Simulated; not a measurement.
# Br2F8Rb2, a composed functional: a self-consistent calculation at fixed positions

Program: an electronic-structure code (development build), plane waves with its own PAW datasets. The cell matches entry 1541190 of the Crystallography Open Database, at 0.977 times its volume per atom.

## Input

Lengths are in Å, energies in eV and positions fractional. Keys for the starting density, mixing and convergence are left out.

```yaml
crystal:
  lattice:
    - [0.0, 6.301945, 0.0]
    - [6.301945, 0.0, 0.0]
    - [3.150972, 3.150972, -5.70013]
  atoms:
    - { symbol: Br, position: [0.5, 0.0, 0.0] }
    - { symbol: Br, position: [0.0, 0.5, 0.0] }
    - { symbol: F, position: [0.7652, 0.2652, 0.7676] }
    - { symbol: F, position: [0.2652, 0.4672, 0.7676] }
    - { symbol: F, position: [0.4672, 0.9672, 0.7676] }
    - { symbol: F, position: [0.9672, 0.7652, 0.7676] }
    - { symbol: F, position: [0.7348, 0.5328, 0.2324] }
    - { symbol: F, position: [0.2348, 0.7348, 0.2324] }
    - { symbol: F, position: [0.0328, 0.2348, 0.2324] }
    - { symbol: F, position: [0.5328, 0.0328, 0.2324] }
    - { symbol: Rb, position: [0.0, 0.0, 0.0] }
    - { symbol: Rb, position: [0.5, 0.5, 0.0] }
kpoints:
  mp_grid: { grid: [3, 3, 3], shift: [0.0, 0.0, 0.5] }
magnetization:
  spin_polarized: false
scf:
  occupations: { method: fermi_dirac }
  lower_state_search: "off"
hamiltonian:
  pseudopotentials: { kind: paw }
  xc:
    exchange: { pbe: { weight: 1.0, kappa: 0.933, mu: 0.2799 } }
    correlation: lda
basis:
  ecutwfc: 420
```

## Result

- Free energy: -18989.9396 eV per cell, -1582.4950 eV per atom (its zero depends on the PAW datasets)
- Energy extrapolated to zero smearing: -18989.9396 eV per cell
- Valence electrons: 88
- k-points at the start of the run: 6
- Spin: not polarised

Electrons near each atom are the smooth valence density's integral over a sphere (radii in Å: Br 1.40, F 0.96, Rb 1.40). The spheres may overlap, only waves up to 11 Å⁻¹ are summed, and the values aren't ionic charges.

| Atom | Electrons |
|---|---|
| Br 1 | 6.89 |
| Br 2 | 6.89 |
| F 3 | 6.71 |
| F 4 | 6.71 |
| F 5 | 6.71 |
| F 6 | 6.71 |
| F 7 | 6.71 |
| F 8 | 6.71 |
| F 9 | 6.71 |
| F 10 | 6.71 |
| Rb 11 | 7.55 |
| Rb 12 | 7.55 |

Long-wave Fourier components of the smooth valence density, as its integral over the cell times exp(-iG·r), in electrons:

| h k l | d, Å | Re | Im |
|---|---|---|---|
| 0 0 1 | 5.700 | 29.7 | 0.00 |
| 1 1 1 | 4.456 | -14.1 | 0.00 |
| 1 -1 0 | 4.456 | -14.1 | 0.00 |
| 1 1 2 | 3.511 | 1.70 | 0.00 |
| 1 1 0 | 3.511 | 1.70 | 0.00 |
| 1 -1 1 | 3.511 | 1.70 | 0.00 |
| 1 -1 -1 | 3.511 | 1.70 | 0.00 |
| 0 2 1 | 3.151 | 1.05 | 0.00 |
| 2 0 1 | 3.151 | 1.05 | 0.00 |
| 0 0 2 | 2.850 | -28.5 | 0.00 |
| 0 2 0 | 2.758 | 10.3 | 0.00 |
| 0 2 2 | 2.758 | 10.3 | 0.00 |
| 2 0 0 | 2.758 | 10.3 | 0.00 |
| 2 0 2 | 2.758 | 10.3 | 0.00 |

This state isn't known to be the ground state.
